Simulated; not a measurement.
# C5NF3H8, PBE: a self-consistent calculation at fixed positions

Program: an electronic-structure code (development build), plane waves with its own PAW datasets. The system is an isolated atom, molecule or cluster in a periodic box.

## Input

Lengths are in Å, energies in eV and positions fractional. Keys for the starting density, mixing and convergence are left out.

```yaml
crystal:
  lattice:
    - [16.37632, 0.0, 0.0]
    - [0.0, 15.184539, 0.0]
    - [0.0, 0.0, 15.167017]
  atoms:
    - { symbol: C, position: [0.531279386, 0.503691863, 0.507375495] }
    - { symbol: "N", position: [0.44389406, 0.521552881, 0.502153358] }
    - { symbol: C, position: [0.41457468, 0.475085586, 0.421020898] }
    - { symbol: C, position: [0.401690597, 0.480278655, 0.573250978] }
    - { symbol: C, position: [0.581868219, 0.5691423, 0.509928388] }
    - { symbol: C, position: [0.561610742, 0.410755343, 0.517683563] }
    - { symbol: F, position: [0.337529488, 0.498854785, 0.403209094] }
    - { symbol: H, position: [0.453864482, 0.498071145, 0.364441527] }
    - { symbol: H, position: [0.42077926, 0.405862604, 0.425926174] }
    - { symbol: H, position: [0.339466399, 0.495992982, 0.573216514] }
    - { symbol: H, position: [0.42625526, 0.507618962, 0.635558473] }
    - { symbol: H, position: [0.410176572, 0.40942297, 0.57386411] }
    - { symbol: F, position: [0.662470512, 0.557665556, 0.519746405] }
    - { symbol: H, position: [0.560243255, 0.63597902, 0.504774544] }
    - { symbol: F, position: [0.619578714, 0.396609623, 0.455261508] }
    - { symbol: H, position: [0.514809137, 0.36402098, 0.511313568] }
    - { symbol: H, position: [0.589560877, 0.398829928, 0.579953067] }
kpoints:
  mp_grid: { grid: [1, 1, 1], shift: [0.0, 0.0, 0.0] }
magnetization:
  spin_polarized: false
scf:
  occupations: { method: fixed }
  lower_state_search: "off"
hamiltonian:
  pseudopotentials: { kind: paw }
  xc: pbe
basis:
  ecutwfc: 420
```

## Result

- Free energy: -4188.4124 eV per cell, -246.3772 eV per atom (its zero depends on the PAW datasets)
- Valence electrons: 54
- k-points at the start of the run: 1
- Spin: not polarised

Electrons near each atom are the smooth valence density's integral over a sphere (radii in Å: C 1.06, N 1.02, F 0.96, H 0.66). The spheres may overlap, only waves up to 11 Å⁻¹ are summed, and the values aren't ionic charges.

| Atom | Electrons |
|---|---|
| C 1 | 4.89 |
| N 2 | 5.51 |
| C 3 | 5.04 |
| C 4 | 4.84 |
| C 5 | 5.05 |
| C 6 | 5.05 |
| F 7 | 6.86 |
| H 8 | 0.85 |
| H 9 | 0.94 |
| H 10 | 0.93 |
| H 11 | 0.86 |
| H 12 | 0.90 |
| F 13 | 6.83 |
| H 14 | 0.88 |
| F 15 | 6.85 |
| H 16 | 0.95 |
| H 17 | 0.92 |

Long-wave Fourier components of the smooth valence density, as its integral over the cell times exp(-iG·r), in electrons:

| h k l | d, Å | Re | Im |
|---|---|---|---|
| 1 0 0 | 16.376 | -41.0 | 1.41 |
| 0 1 0 | 15.184 | -49.0 | -4.14 |
| 0 0 1 | 15.167 | -49.5 | -3.33 |
| 1 1 0 | 11.135 | 37.1 | 4.20 |
| 1 -1 0 | 11.135 | 37.1 | -3.47 |
| 1 0 1 | 11.128 | 35.0 | -1.32 |
| 1 0 -1 | 11.128 | 40.6 | -4.77 |
| 0 1 1 | 10.731 | 43.6 | 6.77 |
| 0 1 -1 | 10.731 | 46.0 | 0.47 |
| 1 1 1 | 8.976 | -30.3 | -4.58 |
| 1 1 -1 | 8.976 | -37.6 | 0.37 |
| 1 -1 1 | 8.976 | -32.0 | 3.96 |
| 1 -1 -1 | 8.976 | -36.2 | 5.48 |
| 2 0 0 | 8.188 | 12.4 | -2.01 |

This state isn't known to be the ground state.
